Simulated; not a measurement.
# Pd2NdSiSn, PBEsol: a self-consistent calculation at fixed positions

Program: an electronic-structure code (development build), plane waves with its own PAW datasets. The cell is a crystal's, with a point defect. It was generated, and needn't be a real material.

## Input

Lengths are in Å, energies in eV and positions fractional. Keys for the starting density, mixing and convergence are left out.

```yaml
crystal:
  lattice:
    - [0.046181, 4.290795, 0.099713]
    - [4.157182, 0.046181, -0.099105]
    - [2.218294, 2.05116, -5.143999]
  atoms:
    - { symbol: Pd, position: [0.743194, 0.238472, 0.496247] }
    - { symbol: Pd, position: [0.234597, 0.746808, 0.498959] }
    - { symbol: Nd, position: [0.996004, 0.995522, 6.9e-05] }
    - { symbol: Si, position: [0.359521, 0.384968, 0.249928] }
    - { symbol: Sn, position: [0.640871, 0.641322, 0.744481] }
kpoints:
  mp_grid: { grid: [5, 5, 4], shift: [0.0, 0.0, 0.0] }
magnetization:
  spin_polarized: false
scf:
  occupations: { method: fermi_dirac }
  lower_state_search: "off"
hamiltonian:
  pseudopotentials: { kind: paw }
  xc: pbesol
basis:
  ecutwfc: 420
```

## Result

- Free energy: -27621.9443 eV per cell, -5524.3889 eV per atom (its zero depends on the PAW datasets)
- Energy extrapolated to zero smearing: -27621.6238 eV per cell
- Valence electrons: 68
- k-points at the start of the run: 51
- Spin: not polarised

Electrons near each atom are the smooth valence density's integral over a sphere (radii in Å: Pd 1.40, Nd 1.40, Si 1.40, Sn 1.40). The spheres may overlap, only waves up to 11 Å⁻¹ are summed, and the values aren't ionic charges.

| Atom | Electrons |
|---|---|
| Pd 1 | 17.70 |
| Pd 2 | 17.65 |
| Nd 3 | 11.53 |
| Si 4 | 3.59 |
| Sn 5 | 12.88 |

Long-wave Fourier components of the smooth valence density, as its integral over the cell times exp(-iG·r), in electrons:

| h k l | d, Å | Re | Im |
|---|---|---|---|
| 0 0 1 | 5.136 | -20.7 | 8.25 |
| 1 0 0 | 4.023 | 1.94 | 6.54 |
| 0 1 1 | 3.915 | -1.07 | -4.90 |
| 1 0 1 | 3.892 | -0.82 | -5.16 |
| 0 1 0 | 3.788 | 1.61 | 6.62 |
| 1 1 1 | 3.018 | -7.54 | -4.08 |
| 1 -1 0 | 2.948 | -7.63 | -0.36 |
| 1 0 -1 | 2.739 | 11.6 | 4.14 |
| 0 1 2 | 2.705 | 12.2 | -4.69 |
| 1 -1 -1 | 2.633 | 25.7 | -6.40 |
| 1 0 2 | 2.616 | 10.9 | -4.56 |
| 1 1 2 | 2.604 | 26.5 | 9.72 |
| 1 1 0 | 2.601 | 24.2 | -3.66 |
| 0 1 -1 | 2.583 | 10.9 | 3.95 |

This state isn't known to be the ground state.
